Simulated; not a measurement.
# K3CsO12Ta4, a composed functional: a self-consistent calculation at fixed positions

Program: an electronic-structure code (development build), plane waves with its own PAW datasets. The cell is a crystal's, with a point defect. It was generated, and needn't be a real material.

## Input

Lengths are in Å, energies in eV and positions fractional. Keys for the starting density, mixing and convergence are left out.

```yaml
crystal:
  lattice:
    - [8.12418, 0.087867, 0.00643]
    - [0.087867, 8.347258, 0.002015]
    - [0.003215, 0.001008, 4.113556]
  atoms:
    - { symbol: K, position: [0.240201, 0.265708, 0.513364] }
    - { symbol: K, position: [0.253594, 0.745128, 0.483932] }
    - { symbol: Cs, position: [0.759792, 0.245092, 0.521391] }
    - { symbol: K, position: [0.760931, 0.734474, 0.507372] }
    - { symbol: O, position: [0.235109, 0.99322, 0.95881] }
    - { symbol: O, position: [0.262779, 0.49051, 0.99548] }
    - { symbol: O, position: [0.767582, 0.006185, 0.979051] }
    - { symbol: O, position: [0.760976, 0.478824, 0.041471] }
    - { symbol: O, position: [0.998055, 0.261011, 0.00591] }
    - { symbol: O, position: [0.012647, 0.764086, 0.040226] }
    - { symbol: O, position: [0.514152, 0.25267, 0.020956] }
    - { symbol: O, position: [0.499321, 0.736535, 0.999291] }
    - { symbol: O, position: [0.015347, 0.001663, 0.513778] }
    - { symbol: O, position: [0.992638, 0.505795, 0.486792] }
    - { symbol: O, position: [0.501675, 0.984219, 0.508203] }
    - { symbol: O, position: [0.51042, 0.482244, 0.474152] }
    - { symbol: Ta, position: [0.010932, 0.998094, 0.009054] }
    - { symbol: Ta, position: [0.011315, 0.507106, 0.974099] }
    - { symbol: Ta, position: [0.476572, 0.986955, 0.002479] }
    - { symbol: Ta, position: [0.511476, 0.483383, 0.001074] }
kpoints:
  mp_grid: { grid: [3, 2, 5], shift: [0.0, 0.5, 0.5] }
magnetization:
  spin_polarized: false
scf:
  occupations: { method: fermi_dirac, width: 0.0509 }
  lower_state_search: "off"
hamiltonian:
  pseudopotentials: { kind: paw }
  xc: { exchange: { rpbe: 0.86, pbe: 0.14 }, correlation: pbe }
total_charge: -1
basis:
  ecutwfc: 420
```

## Result

- Free energy: -56910.3824 eV per cell, -2845.5191 eV per atom (its zero depends on the PAW datasets)
- Energy extrapolated to zero smearing: -56910.3506 eV per cell
- Valence electrons: 161
- k-points at the start of the run: 15
- Spin: not polarised

Electrons near each atom are the smooth valence density's integral over a sphere (radii in Å: K 1.40, Cs 1.40, O 0.95, Ta 1.40). The spheres may overlap, only waves up to 11 Å⁻¹ are summed, and the values aren't ionic charges.

| Atom | Electrons |
|---|---|
| K 1 | 7.92 |
| K 2 | 7.93 |
| Cs 3 | 6.90 |
| K 4 | 7.90 |
| O 5 | 5.89 |
| O 6 | 5.76 |
| O 7 | 5.69 |
| O 8 | 5.75 |
| O 9 | 5.70 |
| O 10 | 5.75 |
| O 11 | 5.74 |
| O 12 | 5.69 |
| O 13 | 5.75 |
| O 14 | 5.74 |
| O 15 | 5.71 |
| O 16 | 5.76 |
| Ta 17 | 11.93 |
| Ta 18 | 11.41 |
| Ta 19 | 11.27 |
| Ta 20 | 11.72 |

Long-wave Fourier components of the smooth valence density, as its integral over the cell times exp(-iG·r), in electrons:

| h k l | d, Å | Re | Im |
|---|---|---|---|
| 0 1 0 | 8.346 | -2.00 | -0.26 |
| 1 0 0 | 8.123 | 2.56 | -2.56 |
| 1 1 0 | 5.884 | 3.43 | -2.43 |
| 1 -1 0 | 5.760 | 0.49 | -3.24 |
| 0 2 0 | 4.173 | 30.7 | 6.73 |
| 0 0 1 | 4.114 | 30.4 | -0.36 |
| 2 0 0 | 4.061 | 30.4 | -1.28 |
| 1 2 0 | 3.744 | 3.01 | -3.86 |
| 0 1 1 | 3.690 | 2.28 | 0.62 |
| 0 1 -1 | 3.689 | -0.66 | -5.67 |
| 2 1 0 | 3.683 | -0.82 | 0.77 |
| 1 -2 0 | 3.680 | -1.68 | 3.55 |
| 1 0 1 | 3.672 | 1.11 | 0.89 |
| 1 0 -1 | 3.667 | -1.37 | -1.05 |

This state isn't known to be the ground state.
